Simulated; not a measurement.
# Li2Cu4O8, a composed functional: a self-consistent calculation at fixed positions

Program: an electronic-structure code (development build), plane waves with its own PAW datasets. The cell is a known structure type with other elements put in, at an estimated volume. It was generated, and needn't be a real material.

## Input

Lengths are in Å, energies in eV and positions fractional. Keys for the starting density, mixing and convergence are left out.

```yaml
crystal:
  lattice:
    - [0.0, 4.05608452, 4.05608452]
    - [4.05608452, 0.0, 4.05608452]
    - [4.05608452, 4.05608452, 0.0]
  atoms:
    - { symbol: Li, position: [0.125, 0.125, 0.125] }
    - { symbol: Li, position: [0.875, 0.875, 0.875] }
    - { symbol: Cu, position: [0.5, 0.5, 0.5] }
    - { symbol: Cu, position: [0.0, 0.5, 0.5] }
    - { symbol: Cu, position: [0.5, 0.5, 0.0] }
    - { symbol: Cu, position: [0.5, 0.0, 0.5] }
    - { symbol: O, position: [0.263, 0.263, 0.263] }
    - { symbol: O, position: [0.289, 0.737, 0.737] }
    - { symbol: O, position: [0.263, 0.263, 0.711] }
    - { symbol: O, position: [0.737, 0.289, 0.737] }
    - { symbol: O, position: [0.711, 0.263, 0.263] }
    - { symbol: O, position: [0.737, 0.737, 0.737] }
    - { symbol: O, position: [0.263, 0.711, 0.263] }
    - { symbol: O, position: [0.737, 0.737, 0.289] }
kpoints:
  mp_grid: { grid: [4, 4, 4], shift: [0.0, 0.0, 0.0] }
magnetization:
  spin_polarized: false
scf:
  occupations: { method: fermi_dirac, width: 0.0636 }
  lower_state_search: "off"
hamiltonian:
  pseudopotentials: { kind: paw }
  xc:
    exchange: { pbe: { weight: 1.0, kappa: 0.673, mu: 0.2733 } }
    correlation: pbesol
basis:
  ecutwfc: 420
```

## Result

- Free energy: -31573.7986 eV per cell, -2255.2713 eV per atom (its zero depends on the PAW datasets)
- Energy extrapolated to zero smearing: -31573.6819 eV per cell
- Valence electrons: 130
- k-points at the start of the run: 8
- Spin: not polarised

Electrons near each atom are the smooth valence density's integral over a sphere (radii in Å: Li 1.40, Cu 1.40, O 0.95). The spheres may overlap, only waves up to 11 Å⁻¹ are summed, and the values aren't ionic charges.

| Atom | Electrons |
|---|---|
| Li 1 | 3.68 |
| Li 2 | 3.68 |
| Cu 3 | 19.66 |
| Cu 4 | 19.66 |
| Cu 5 | 19.66 |
| Cu 6 | 19.66 |
| O 7 | 5.63 |
| O 8 | 5.63 |
| O 9 | 5.63 |
| O 10 | 5.63 |
| O 11 | 5.63 |
| O 12 | 5.63 |
| O 13 | 5.63 |
| O 14 | 5.63 |

Long-wave Fourier components of the smooth valence density, as its integral over the cell times exp(-iG·r), in electrons:

| h k l | d, Å | Re | Im |
|---|---|---|---|
| 0 0 1 | 4.684 | -35.1 | 0.00 |
| 0 1 0 | 4.684 | -35.1 | 0.00 |
| 1 0 0 | 4.684 | -35.1 | 0.00 |
| 1 1 1 | 4.684 | 35.1 | 0.00 |
| 0 1 -1 | 2.868 | 4.67 | 0.00 |
| 1 0 -1 | 2.868 | 4.67 | 0.00 |
| 1 1 2 | 2.868 | -4.67 | 0.00 |
| 1 2 1 | 2.868 | -4.67 | 0.00 |
| 1 -1 0 | 2.868 | 4.67 | 0.00 |
| 2 1 1 | 2.868 | -4.67 | 0.00 |
| 0 1 2 | 2.446 | -27.0 | 0.00 |
| 0 2 1 | 2.446 | -27.0 | 0.00 |
| 1 0 2 | 2.446 | -27.0 | 0.00 |
| 1 1 -1 | 2.446 | 27.0 | 0.00 |

This state isn't known to be the ground state.
